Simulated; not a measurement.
# S4SbCu3, r2SCAN +U: a self-consistent calculation at fixed positions

Program: an electronic-structure code (development build), plane waves with its own PAW datasets. The cell matches entry 8104122 of the Crystallography Open Database, at 1.027 times its volume per atom.

## Input

Lengths are in Å, energies in eV and positions fractional. Keys for the starting density, mixing and convergence are left out.

```yaml
crystal:
  lattice:
    - [-2.71961907, 2.71961907, 5.42970376]
    - [2.71961907, -2.71961907, 5.42970376]
    - [2.71961907, 2.71961907, -5.42970376]
  atoms:
    - { symbol: S, position: [0.61685, 0.61685, 0.49154] }
    - { symbol: S, position: [0.38315, 0.87469, 0.0] }
    - { symbol: S, position: [0.12531, 0.12531, 0.50846] }
    - { symbol: S, position: [0.87469, 0.38315, 0.0] }
    - { symbol: Sb, position: [0.0, 0.0, 0.0] }
    - { symbol: Cu, position: [0.25, 0.75, 0.5] }
    - { symbol: Cu, position: [0.75, 0.25, 0.5] }
    - { symbol: Cu, position: [0.5, 0.5, 0.0] }
kpoints:
  mp_grid: { grid: [4, 4, 5], shift: [0.0, 0.0, 0.0] }
magnetization:
  spin_polarized: true
scf:
  occupations: { method: tetrahedron }
hamiltonian:
  pseudopotentials: { kind: paw }
  xc: r2scan
  hubbard:
    projectors: all-electron-ortho-atomic
    sites: [{ species: Cu, l: d, u_eff: 1.75 }]
basis:
  ecutwfc: 500
```

## Result

- Free energy: -30017.9834 eV per cell, -3752.2479 eV per atom (its zero depends on the PAW datasets)
- Valence electrons: 96
- k-points at the start of the run: 27
- Spin: collinear, with every site's spin moment under 0.01 μB

Electrons near each atom are the smooth valence density's integral over a sphere (radii in Å: S 1.32, Sb 1.40, Cu 1.40). The spheres may overlap, only waves up to 11 Å⁻¹ are summed, and the values aren't ionic charges.

| Atom | Electrons |
|---|---|
| S 1 | 5.43 |
| S 2 | 5.43 |
| S 3 | 5.43 |
| S 4 | 5.43 |
| Sb 5 | 13.15 |
| Cu 6 | 18.68 |
| Cu 7 | 18.68 |
| Cu 8 | 18.58 |

Long-wave Fourier components of the smooth valence density, as its integral over the cell times exp(-iG·r), in electrons:

| h k l | d, Å | Re | Im |
|---|---|---|---|
| 1 1 -1 | 5.430 | -6.02 | 0.00 |
| 0 1 0 | 4.863 | -5.62 | 0.00 |
| 0 1 -1 | 4.863 | -5.62 | 0.00 |
| 1 0 0 | 4.863 | -5.62 | 0.00 |
| 1 0 -1 | 4.863 | -5.62 | 0.00 |
| 0 0 1 | 3.846 | -5.73 | 0.00 |
| 1 -1 0 | 3.846 | -5.73 | 0.00 |
| 0 2 -1 | 3.139 | 53.7 | 11.2 |
| 1 1 0 | 3.139 | 53.7 | -11.2 |
| 1 1 -2 | 3.139 | 53.7 | -11.2 |
| 2 0 -1 | 3.139 | 53.7 | 11.2 |
| 1 2 -2 | 3.014 | -5.75 | 0.00 |
| 1 2 -1 | 3.014 | -5.75 | 0.00 |
| 2 1 -2 | 3.014 | -5.75 | 0.00 |

This state isn't known to be the ground state.
